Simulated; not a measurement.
# Yb4Al2Ge4, r2SCAN: a self-consistent calculation at fixed positions

Program: an electronic-structure code (development build), plane waves with its own PAW datasets. The cell is a known structure type with other elements put in, then strained and with its atoms displaced. It was generated, and needn't be a real material.

## Input

Lengths are in Å, energies in eV and positions fractional. Keys for the starting density, mixing and convergence are left out.

```yaml
crystal:
  lattice:
    - [6.707041, 0.011281, 0.054177]
    - [0.011281, 6.788971, -0.010512]
    - [0.032382, -0.006283, 4.069305]
  atoms:
    - { symbol: Yb, position: [0.181828, 0.736822, 0.429241], spin: 1.0 }
    - { symbol: Yb, position: [0.354419, 0.156008, 0.525232], spin: -1.0 }
    - { symbol: Yb, position: [0.856105, 0.332499, 0.514291], spin: 1.0 }
    - { symbol: Yb, position: [0.697607, 0.830869, 0.506092], spin: -1.0 }
    - { symbol: Al, position: [0.969584, 0.991628, 0.925906] }
    - { symbol: Al, position: [0.531122, 0.496442, 0.974928] }
    - { symbol: Ge, position: [0.359807, 0.898394, 0.004657] }
    - { symbol: Ge, position: [0.109368, 0.347927, 0.95172] }
    - { symbol: Ge, position: [0.652341, 0.12387, 0.000163] }
    - { symbol: Ge, position: [0.850349, 0.607813, 0.001556] }
kpoints:
  mp_grid: { grid: [3, 3, 5], shift: [0.0, 0.5, 0.0] }
magnetization:
  spin_polarized: true
scf:
  occupations: { method: fermi_dirac }
hamiltonian:
  pseudopotentials: { kind: paw }
  xc: r2scan
basis:
  ecutwfc: 500
```

## Result

- Free energy: -73518.6348 eV per cell, -7351.8635 eV per atom (its zero depends on the PAW datasets)
- Energy extrapolated to zero smearing: -73518.4352 eV per cell
- Valence electrons: 158
- k-points at the start of the run: 23
- Spin: collinear
- Total spin moment of the cell: about -0.2 μB

Electrons near each atom are the smooth valence density's integral over a sphere (radii in Å: Yb 1.40, Al 1.40, Ge 1.40). The spheres may overlap, only waves up to 11 Å⁻¹ are summed, and the values aren't ionic charges. The spin moments are the program's own, from other spheres that don't overlap.

| Atom | Electrons | Spin moment, μB |
|---|---|---|
| Yb 1 | 22.28 | -0.02 |
| Yb 2 | 22.32 | -0.06 |
| Yb 3 | 22.39 | -0.03 |
| Yb 4 | 22.30 | -0.08 |
| Al 5 | 2.37 | 0.00 |
| Al 6 | 2.12 | 0.00 |
| Ge 7 | 13.54 | 0.00 |
| Ge 8 | 13.30 | 0.00 |
| Ge 9 | 13.46 | 0.00 |
| Ge 10 | 13.51 | 0.00 |

Long-wave Fourier components of the smooth valence density, as its integral over the cell times exp(-iG·r), in electrons:

| h k l | d, Å | Re | Im |
|---|---|---|---|
| 0 1 0 | 6.789 | 12.3 | -0.02 |
| 1 0 0 | 6.706 | 4.16 | 4.37 |
| 1 1 0 | 4.779 | -33.3 | -10.3 |
| 1 -1 0 | 4.763 | -37.7 | -8.88 |
| 0 0 1 | 4.069 | -27.6 | 0.94 |
| 1 0 1 | 3.504 | -5.02 | -0.57 |
| 0 1 -1 | 3.495 | -20.2 | -4.24 |
| 0 1 1 | 3.485 | 7.18 | -4.24 |
| 1 0 -1 | 3.454 | 4.89 | 1.97 |
| 0 2 0 | 3.394 | -38.7 | 10.3 |
| 2 0 0 | 3.353 | -39.1 | 10.2 |
| 1 -1 1 | 3.115 | -6.73 | 12.3 |
| 1 1 1 | 3.112 | 2.06 | -12.6 |
| 1 1 -1 | 3.084 | -8.03 | 10.2 |

This state isn't known to be the ground state.
